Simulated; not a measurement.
# Yb3Pd3Sb3, r2SCAN: a self-consistent calculation at fixed positions

Program: an electronic-structure code (development build), plane waves with its own PAW datasets. The cell is disordered. It was generated, and needn't be a real material.

## Input

Lengths are in Å, energies in eV and positions fractional. Keys for the starting density, mixing and convergence are left out.

```yaml
crystal:
  lattice:
    - [5.972842, 0.476501, -1.412034]
    - [0.672178, 6.184501, -0.183458]
    - [-0.161365, -0.014693, 6.179796]
  atoms:
    - { symbol: Yb, position: [0.828443, 0.442378, 0.638292] }
    - { symbol: Yb, position: [0.327451, 0.358511, 0.316834] }
    - { symbol: Yb, position: [0.41634, 0.841207, 0.281482] }
    - { symbol: Pd, position: [0.465791, 0.289512, 0.818186] }
    - { symbol: Pd, position: [0.955082, 0.744806, 0.341063] }
    - { symbol: Pd, position: [0.157663, 0.03845, 0.613933] }
    - { symbol: Sb, position: [0.850301, 0.971804, 0.948075] }
    - { symbol: Sb, position: [0.497919, 0.729594, 0.837486] }
    - { symbol: Sb, position: [0.821135, 0.37263, 0.1496] }
kpoints:
  mp_grid: { grid: [3, 3, 3], shift: [0.0, 0.5, 0.5] }
magnetization:
  spin_polarized: false
scf:
  occupations: { method: methfessel_paxton, width: 0.0215 }
  lower_state_search: standard
hamiltonian:
  pseudopotentials: { kind: paw }
  xc: r2scan
basis:
  ecutwfc: 500
```

## Result

- Free energy: -81874.6060 eV per cell, -9097.1784 eV per atom (its zero depends on the PAW datasets)
- Energy extrapolated to zero smearing: -81874.6060 eV per cell
- Valence electrons: 171
- k-points at the start of the run: 14
- Spin: not polarised

Electrons near each atom are the smooth valence density's integral over a sphere (radii in Å: Yb 1.40, Pd 1.40, Sb 1.40). The spheres may overlap, only waves up to 11 Å⁻¹ are summed, and the values aren't ionic charges.

| Atom | Electrons |
|---|---|
| Yb 1 | 22.10 |
| Yb 2 | 22.09 |
| Yb 3 | 22.08 |
| Pd 4 | 17.34 |
| Pd 5 | 17.34 |
| Pd 6 | 17.28 |
| Sb 7 | 13.14 |
| Sb 8 | 13.26 |
| Sb 9 | 13.30 |

Long-wave Fourier components of the smooth valence density, as its integral over the cell times exp(-iG·r), in electrons:

| h k l | d, Å | Re | Im |
|---|---|---|---|
| 0 1 0 | 6.112 | -8.72 | -3.74 |
| 0 0 1 | 5.977 | -14.5 | -7.70 |
| 1 0 0 | 5.849 | -9.43 | -1.42 |
| 1 0 -1 | 4.837 | 3.55 | 18.4 |
| 1 1 0 | 4.683 | 0.36 | -18.6 |
| 0 1 1 | 4.304 | 25.9 | 1.46 |
| 0 1 -1 | 4.244 | -9.99 | -2.72 |
| 1 1 -1 | 4.086 | -5.27 | 2.24 |
| 1 -1 0 | 3.881 | 6.14 | -20.7 |
| 1 0 1 | 3.735 | -32.0 | 18.0 |
| 1 -1 -1 | 3.554 | -12.8 | 14.0 |
| 1 1 1 | 3.385 | 25.7 | 25.4 |
| 0 2 0 | 3.056 | -10.2 | 51.7 |
| 1 -1 1 | 3.020 | 12.0 | 28.9 |

This state isn't known to be the ground state.
